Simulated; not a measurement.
# Sm2Au2Be2, a composed functional: a self-consistent calculation at fixed positions

Program: an electronic-structure code (development build), plane waves with its own PAW datasets. The cell is a known structure type with other elements put in, at an estimated volume. It was generated, and needn't be a real material.

## Input

Lengths are in Å, energies in eV and positions fractional. Keys for the starting density, mixing and convergence are left out.

```yaml
crystal:
  lattice:
    - [2.13501, 3.697946, 0.0]
    - [-2.13501, 3.697946, 0.0]
    - [0.0, 0.0, 8.075984]
  atoms:
    - { symbol: Sm, position: [0.3333, 0.3334, 0.75] }
    - { symbol: Sm, position: [0.6666, 0.6667, 0.25] }
    - { symbol: Au, position: [0.0, 0.0, 0.0] }
    - { symbol: Au, position: [0.0, 0.0, 0.5] }
    - { symbol: Be, position: [0.3333, 0.3334, 0.25] }
    - { symbol: Be, position: [0.6666, 0.6667, 0.75] }
kpoints:
  mp_grid: { grid: [5, 5, 3], shift: [0.0, 0.0, 0.0] }
magnetization:
  spin_polarized: false
scf:
  occupations: { method: fermi_dirac, width: 0.0857 }
  lower_state_search: "off"
hamiltonian:
  pseudopotentials: { kind: paw }
  xc: { exchange: { slater: 0.29, pbe: 0.71 }, correlation: pbesol }
basis:
  ecutwfc: 420
```

## Result

- Free energy: -42639.7331 eV per cell, -7106.6222 eV per atom (its zero depends on the PAW datasets)
- Energy extrapolated to zero smearing: -42639.0992 eV per cell
- Valence electrons: 74
- k-points at the start of the run: 18
- Spin: not polarised

Electrons near each atom are the smooth valence density's integral over a sphere (radii in Å: Sm 1.40, Au 1.40, Be 1.31). The spheres may overlap, only waves up to 11 Å⁻¹ are summed, and the values aren't ionic charges.

| Atom | Electrons |
|---|---|
| Sm 1 | 13.82 |
| Sm 2 | 13.82 |
| Au 3 | 17.75 |
| Au 4 | 17.75 |
| Be 5 | 1.81 |
| Be 6 | 1.81 |

Long-wave Fourier components of the smooth valence density, as its integral over the cell times exp(-iG·r), in electrons:

| h k l | d, Å | Re | Im |
|---|---|---|---|
| 0 0 2 | 4.038 | 4.72 | 0.00 |
| 1 1 0 | 3.698 | 16.2 | 0.00 |
| 0 1 0 | 3.698 | 16.2 | 0.00 |
| 1 0 0 | 3.698 | 16.2 | 0.00 |
| 1 1 1 | 3.362 | -15.2 | 0.00 |
| 1 1 -1 | 3.362 | 15.2 | 0.00 |
| 0 1 1 | 3.362 | 15.2 | 0.00 |
| 0 1 -1 | 3.362 | -15.2 | 0.00 |
| 1 0 1 | 3.362 | 15.2 | 0.00 |
| 1 0 -1 | 3.362 | -15.2 | 0.00 |
| 1 1 2 | 2.727 | 29.5 | 0.00 |
| 1 1 -2 | 2.727 | 29.5 | 0.00 |
| 0 1 2 | 2.727 | 29.5 | 0.00 |
| 0 1 -2 | 2.727 | 29.5 | 0.00 |

This state isn't known to be the ground state.
